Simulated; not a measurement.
# YTb3B, a composed functional: a self-consistent calculation at fixed positions

Program: an electronic-structure code (development build), plane waves with its own PAW datasets. The cell is a known structure type with other elements put in, at an estimated volume. It was generated, and needn't be a real material.

## Input

Lengths are in Å, energies in eV and positions fractional. Keys for the starting density, mixing and convergence are left out.

```yaml
crystal:
  lattice:
    - [4.85073451, 0.0, 0.0]
    - [0.0, 4.85073451, 0.0]
    - [0.0, 0.0, 4.85073451]
  atoms:
    - { symbol: "Y", position: [0.0, 0.0, 0.0] }
    - { symbol: Tb, position: [0.0, 0.5, 0.5], spin: 4.2 }
    - { symbol: Tb, position: [0.5, 0.0, 0.5], spin: 4.2 }
    - { symbol: Tb, position: [0.5, 0.5, 0.0], spin: 4.2 }
    - { symbol: B, position: [0.5, 0.5, 0.5] }
  symmetry: { detect: false, time_reversal: true }
kpoints:
  mp_grid: { grid: [2, 2, 2], shift: [0, 0, 0] }
magnetization:
  spin_polarized: true
scf:
  occupations: { method: fermi_dirac }
hamiltonian:
  pseudopotentials: { kind: paw }
  xc:
    exchange: hjs_pbesol
    correlation: pbesol
    exx: { coeff: 0.264, omega: 0.265 }
basis:
  ecutwfc: 420
```

## Result

The hybrid ran on the mesh above. Its free energy and density were then corrected to a 4×4×4 mesh, by adding the change that a PBEsol run showed between the two meshes.

- Free energy: -33571.3491 eV per cell, -6714.2698 eV per atom (its zero depends on the PAW datasets)
- Valence electrons: 71
- k-points at the start of the run: 8
- Spin: collinear
- Total spin moment of the cell: about 21.8 μB

Electrons near each atom are the smooth valence density's integral over a sphere (radii in Å: Y 1.40, Tb 1.40, B 1.15). The spheres may overlap, only waves up to 11 Å⁻¹ are summed, and the values aren't ionic charges. The spin moments are the program's own, from other spheres that don't overlap.

| Atom | Electrons | Spin moment, μB |
|---|---|---|
| Y 1 | 8.95 | 0.70 |
| Tb 2 | 16.98 | 6.25 |
| Tb 3 | 16.98 | 6.25 |
| Tb 4 | 16.98 | 6.25 |
| B 5 | 2.89 | 0.18 |

Long-wave Fourier components of the smooth valence density, as its integral over the cell times exp(-iG·r), in electrons:

| h k l | d, Å | Re | Im |
|---|---|---|---|
| 0 0 1 | 4.851 | -9.66 | 0.00 |
| 0 1 0 | 4.851 | -9.66 | 0.00 |
| 1 0 0 | 4.851 | -9.66 | 0.00 |
| 0 1 1 | 3.430 | -4.87 | 0.00 |
| 0 1 -1 | 3.430 | -4.88 | 0.00 |
| 1 0 1 | 3.430 | -4.87 | 0.00 |
| 1 0 -1 | 3.430 | -4.88 | 0.00 |
| 1 1 0 | 3.430 | -4.88 | 0.00 |
| 1 -1 0 | 3.430 | -4.87 | 0.00 |
| 1 1 1 | 2.801 | 36.1 | 0.00 |
| 1 1 -1 | 2.801 | 36.1 | 0.00 |
| 1 -1 1 | 2.801 | 36.1 | 0.00 |
| 1 -1 -1 | 2.801 | 36.1 | 0.00 |
| 0 0 2 | 2.425 | 33.3 | 0.00 |

This state isn't known to be the ground state. An open f shell has many self-consistent states, and a run often ends in a higher one.
